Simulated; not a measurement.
# C4La2B4, a composed functional: a self-consistent calculation at fixed positions

Program: an electronic-structure code (development build), plane waves with its own PAW datasets. The cell is a slab in vacuum. It was generated, and needn't be a real material.

## Input

Lengths are in Å, energies in eV and positions fractional. Keys for the starting density, mixing and convergence are left out.

```yaml
crystal:
  lattice:
    - [3.963878, 0.0, 0.0]
    - [0.182916, 7.922378, 0.0]
    - [0.0, 0.0, 20.16635343]
  atoms:
    - { symbol: C, position: [0.510404, 0.245775, 0.45343785] }
    - { symbol: C, position: [0.850348, 0.754686, 0.51493199] }
    - { symbol: C, position: [0.512964, 0.247439, 0.57850585] }
    - { symbol: C, position: [0.176137, 0.746442, 0.51457818] }
    - { symbol: La, position: [0.993763, 0.001784, 0.42149415] }
    - { symbol: La, position: [0.029018, 0.49797, 0.42498336] }
    - { symbol: B, position: [0.226665, 0.247669, 0.52010612] }
    - { symbol: B, position: [0.510636, 0.742903, 0.46559328] }
    - { symbol: B, position: [0.791854, 0.240157, 0.51603513] }
    - { symbol: B, position: [0.511954, 0.74798, 0.56686316] }
kpoints:
  mp_grid: { grid: [5, 3, 1], shift: [0.5, 0.5, 0.0] }
magnetization:
  spin_polarized: false
scf:
  occupations: { method: fermi_dirac }
  lower_state_search: "off"
hamiltonian:
  pseudopotentials: { kind: paw }
  xc: { exchange: { rpw86: 0.41, pbe: 0.59 }, correlation: pbe }
efield:
  axis: 3
  dipole_correction: true
basis:
  ecutwfc: 420
```

## Result

- Free energy: -14176.1414 eV per cell, -1417.6141 eV per atom (its zero depends on the PAW datasets)
- Energy extrapolated to zero smearing: -14176.0309 eV per cell
- Valence electrons: 50
- k-points at the start of the run: 8
- Spin: not polarised

Electrons near each atom are the smooth valence density's integral over a sphere (radii in Å: C 1.06, La 1.40, B 1.15). The spheres may overlap, only waves up to 11 Å⁻¹ are summed, and the values aren't ionic charges.

| Atom | Electrons |
|---|---|
| C 1 | 3.72 |
| C 2 | 4.44 |
| C 3 | 3.53 |
| C 4 | 4.47 |
| La 5 | 8.18 |
| La 6 | 8.19 |
| B 7 | 3.17 |
| B 8 | 3.09 |
| B 9 | 3.20 |
| B 10 | 2.66 |

Long-wave Fourier components of the smooth valence density, as its integral over the cell times exp(-iG·r), in electrons:

| h k l | d, Å | Re | Im |
|---|---|---|---|
| 0 0 1 | 20.166 | -45.5 | -7.07 |
| 0 0 2 | 10.083 | 33.8 | 11.4 |
| 0 1 0 | 7.922 | 0.23 | -0.42 |
| 0 1 1 | 7.374 | -0.09 | -0.07 |
| 0 1 -1 | 7.374 | -0.18 | 0.20 |
| 0 0 3 | 6.722 | -19.4 | -12.0 |
| 0 1 2 | 6.229 | -0.02 | 1.02 |
| 0 1 -2 | 6.229 | -0.17 | 0.75 |
| 0 1 3 | 5.126 | -0.13 | -2.07 |
| 0 1 -3 | 5.126 | 0.76 | -2.12 |
| 0 0 4 | 5.042 | 6.30 | 9.39 |
| 0 1 4 | 4.253 | 0.61 | 2.91 |
| 0 1 -4 | 4.253 | -1.40 | 3.48 |
| 0 0 5 | 4.033 | 2.60 | -5.11 |

This state isn't known to be the ground state.
